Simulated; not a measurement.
# WEu, PBE: a self-consistent calculation at fixed positions

Program: an electronic-structure code (development build), plane waves with its own PAW datasets. The cell is a known structure type with other elements put in, then strained and with its atoms displaced. It was generated, and needn't be a real material.

## Input

Lengths are in Å, energies in eV and positions fractional. Keys for the starting density, mixing and convergence are left out.

```yaml
crystal:
  lattice:
    - [-0.008744, 3.022621, 3.194304]
    - [3.053479, 0.071959, 3.113601]
    - [3.073531, 2.96197, 0.051907]
  atoms:
    - { symbol: W, position: [0.993864, 0.993013, 0.019107], spin: 1.0 }
    - { symbol: Eu, position: [0.493404, 0.50911, 0.50227], spin: 7.0 }
kpoints:
  mp_grid: { grid: [5, 5, 5], shift: [0.0, 0.5, 0.0] }
magnetization:
  spin_polarized: true
scf:
  occupations: { method: cold, width: 0.0124 }
hamiltonian:
  pseudopotentials: { kind: paw }
  xc: pbe
basis:
  ecutwfc: 420
```

## Result

- Free energy: -19146.9514 eV per cell, -9573.4757 eV per atom (its zero depends on the PAW datasets)
- Energy extrapolated to zero smearing: -19146.9514 eV per cell
- Valence electrons: 31
- k-points at the start of the run: 63
- Spin: collinear
- Total spin moment of the cell: about 5.7 μB

Electrons near each atom are the smooth valence density's integral over a sphere (radii in Å: W 1.40, Eu 1.40). The spheres may overlap, only waves up to 11 Å⁻¹ are summed, and the values aren't ionic charges. The spin moments are the program's own, from other spheres that don't overlap.

| Atom | Electrons | Spin moment, μB |
|---|---|---|
| W 1 | 12.16 | -0.71 |
| Eu 2 | 14.92 | 6.41 |

Long-wave Fourier components of the smooth valence density, as its integral over the cell times exp(-iG·r), in electrons:

| h k l | d, Å | Re | Im |
|---|---|---|---|
| 1 0 0 | 3.577 | -2.42 | -0.13 |
| 1 1 1 | 3.564 | -2.42 | 0.01 |
| 0 0 1 | 3.483 | -2.47 | -0.86 |
| 0 1 0 | 3.453 | -2.39 | 0.99 |
| 1 1 0 | 3.126 | 17.6 | 0.47 |
| 0 1 1 | 3.068 | 17.2 | -1.27 |
| 1 0 1 | 2.954 | 16.6 | -0.33 |
| 1 0 -1 | 2.200 | 11.5 | 1.12 |
| 2 1 1 | 2.195 | 11.5 | 0.08 |
| 1 2 1 | 2.179 | 11.4 | -0.56 |
| 1 1 2 | 2.132 | 10.9 | -0.98 |
| 1 -1 0 | 2.124 | 10.9 | 0.62 |
| 0 1 -1 | 2.102 | 10.7 | 0.43 |
| 2 1 0 | 1.899 | -1.90 | 0.28 |

This state isn't known to be the ground state.
